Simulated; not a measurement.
# C2SH4, PBE0: a self-consistent calculation at fixed positions

Program: an electronic-structure code (development build), plane waves with its own PAW datasets. The system is an isolated atom, molecule or cluster in a periodic box.

## Input

Lengths are in Å, energies in eV and positions fractional. Keys for the starting density, mixing and convergence are left out.

```yaml
crystal:
  lattice:
    - [14.426942, 0.0, 0.0]
    - [0.0, 14.901579, 0.0]
    - [0.0, 0.0, 14.358987]
  atoms:
    - { symbol: C, position: [0.544485649, 0.47455513, 0.490266688] }
    - { symbol: S, position: [0.584266193, 0.40249209, 0.556558938] }
    - { symbol: C, position: [0.479990453, 0.548466162, 0.521192595] }
    - { symbol: H, position: [0.558628766, 0.470995152, 0.417701301] }
    - { symbol: H, position: [0.415733807, 0.521988029, 0.546813709] }
    - { symbol: H, position: [0.47217239, 0.59750791, 0.47202107] }
    - { symbol: H, position: [0.512683582, 0.578611145, 0.582298699] }
kpoints:
  mp_grid: { grid: [1, 1, 1], shift: [0, 0, 0] }
magnetization:
  spin_polarized: false
scf:
  occupations: { method: fixed }
hamiltonian:
  pseudopotentials: { kind: paw }
  xc: pbe0
basis:
  ecutwfc: 420
```

## Result

- Free energy: -1467.9579 eV per cell, -209.7083 eV per atom (its zero depends on the PAW datasets)
- Valence electrons: 18
- k-points at the start of the run: 1
- Spin: not polarised

Electrons near each atom are the smooth valence density's integral over a sphere (radii in Å: C 1.06, S 1.32, H 0.66). The spheres may overlap, only waves up to 11 Å⁻¹ are summed, and the values aren't ionic charges.

| Atom | Electrons |
|---|---|
| C 1 | 4.53 |
| S 2 | 5.78 |
| C 3 | 4.76 |
| H 4 | 0.92 |
| H 5 | 0.89 |
| H 6 | 0.97 |
| H 7 | 0.87 |

Long-wave Fourier components of the smooth valence density, as its integral over the cell times exp(-iG·r), in electrons:

| h k l | d, Å | Re | Im |
|---|---|---|---|
| 0 1 0 | 14.902 | -15.9 | -1.92 |
| 1 0 0 | 14.427 | -16.3 | 3.35 |
| 0 0 1 | 14.359 | -16.8 | 2.48 |
| 1 1 0 | 10.365 | 16.7 | -1.37 |
| 1 -1 0 | 10.365 | 12.3 | -4.09 |
| 0 1 1 | 10.340 | 15.6 | -0.34 |
| 0 1 -1 | 10.340 | 14.2 | 3.68 |
| 1 0 1 | 10.177 | 14.6 | -5.15 |
| 1 0 -1 | 10.177 | 15.9 | -0.89 |
| 1 1 1 | 8.404 | -15.6 | 3.54 |
| 1 1 -1 | 8.404 | -15.4 | -0.94 |
| 1 -1 1 | 8.404 | -10.6 | 4.85 |
| 1 -1 -1 | 8.404 | -12.5 | 2.40 |
| 0 2 0 | 7.451 | 10.7 | 2.54 |

This state isn't known to be the ground state.
